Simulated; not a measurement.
# Sc2Te2, PBE: a self-consistent calculation at fixed positions

Program: an electronic-structure code (development build), plane waves with its own PAW datasets. The cell is a known structure type with other elements put in, at an estimated volume, with no exact symmetry. It was generated, and needn't be a real material.

## Input

Lengths are in Å, energies in eV and positions fractional. Keys for the starting density, mixing and convergence are left out.

```yaml
crystal:
  lattice:
    - [4.04229546, -0.01615487, 0.02225395]
    - [-2.03513843, 3.56095109, -0.00571832]
    - [0.03309358, 0.0092872, 6.06153488]
  atoms:
    - { symbol: Sc, position: [0.989941, 0.001381, 0.992707] }
    - { symbol: Sc, position: [0.951257, 0.981537, 0.501313] }
    - { symbol: Te, position: [0.301825, 0.641201, 0.245841] }
    - { symbol: Te, position: [0.64491, 0.330707, 0.746619] }
kpoints:
  mp_grid: { grid: [5, 5, 3], shift: [0.0, 0.0, 0.0] }
magnetization:
  spin_polarized: false
scf:
  occupations: { method: fermi_dirac }
  lower_state_search: "off"
hamiltonian:
  pseudopotentials: { kind: paw }
  xc: pbe
basis:
  ecutwfc: 420
```

## Result

- Free energy: -18235.3024 eV per cell, -4558.8256 eV per atom (its zero depends on the PAW datasets)
- Energy extrapolated to zero smearing: -18235.2673 eV per cell
- Valence electrons: 54
- k-points at the start of the run: 38
- Spin: not polarised

Electrons near each atom are the smooth valence density's integral over a sphere (radii in Å: Sc 1.40, Te 1.40). The spheres may overlap, only waves up to 11 Å⁻¹ are summed, and the values aren't ionic charges.

| Atom | Electrons |
|---|---|
| Sc 1 | 9.87 |
| Sc 2 | 9.86 |
| Te 3 | 14.42 |
| Te 4 | 14.45 |

Long-wave Fourier components of the smooth valence density, as its integral over the cell times exp(-iG·r), in electrons:

| h k l | d, Å | Re | Im |
|---|---|---|---|
| 0 0 1 | 6.061 | 0.06 | 0.51 |
| 0 1 0 | 3.553 | 2.51 | -0.29 |
| 1 -1 0 | 3.525 | 4.46 | 1.11 |
| 1 0 0 | 3.501 | 4.15 | 0.96 |
| 0 1 1 | 3.069 | 15.8 | 1.32 |
| 0 1 -1 | 3.061 | -15.8 | -2.20 |
| 1 -1 1 | 3.058 | 16.9 | 1.33 |
| 1 0 1 | 3.046 | -16.3 | -4.40 |
| 1 -1 -1 | 3.037 | -16.7 | -2.05 |
| 0 0 2 | 3.031 | -6.41 | -0.43 |
| 1 0 -1 | 3.018 | 16.8 | 0.48 |
| 0 1 2 | 2.309 | 17.7 | 1.99 |
| 1 -1 2 | 2.307 | 16.2 | 2.49 |
| 1 0 2 | 2.304 | 16.0 | 3.53 |

This state isn't known to be the ground state.
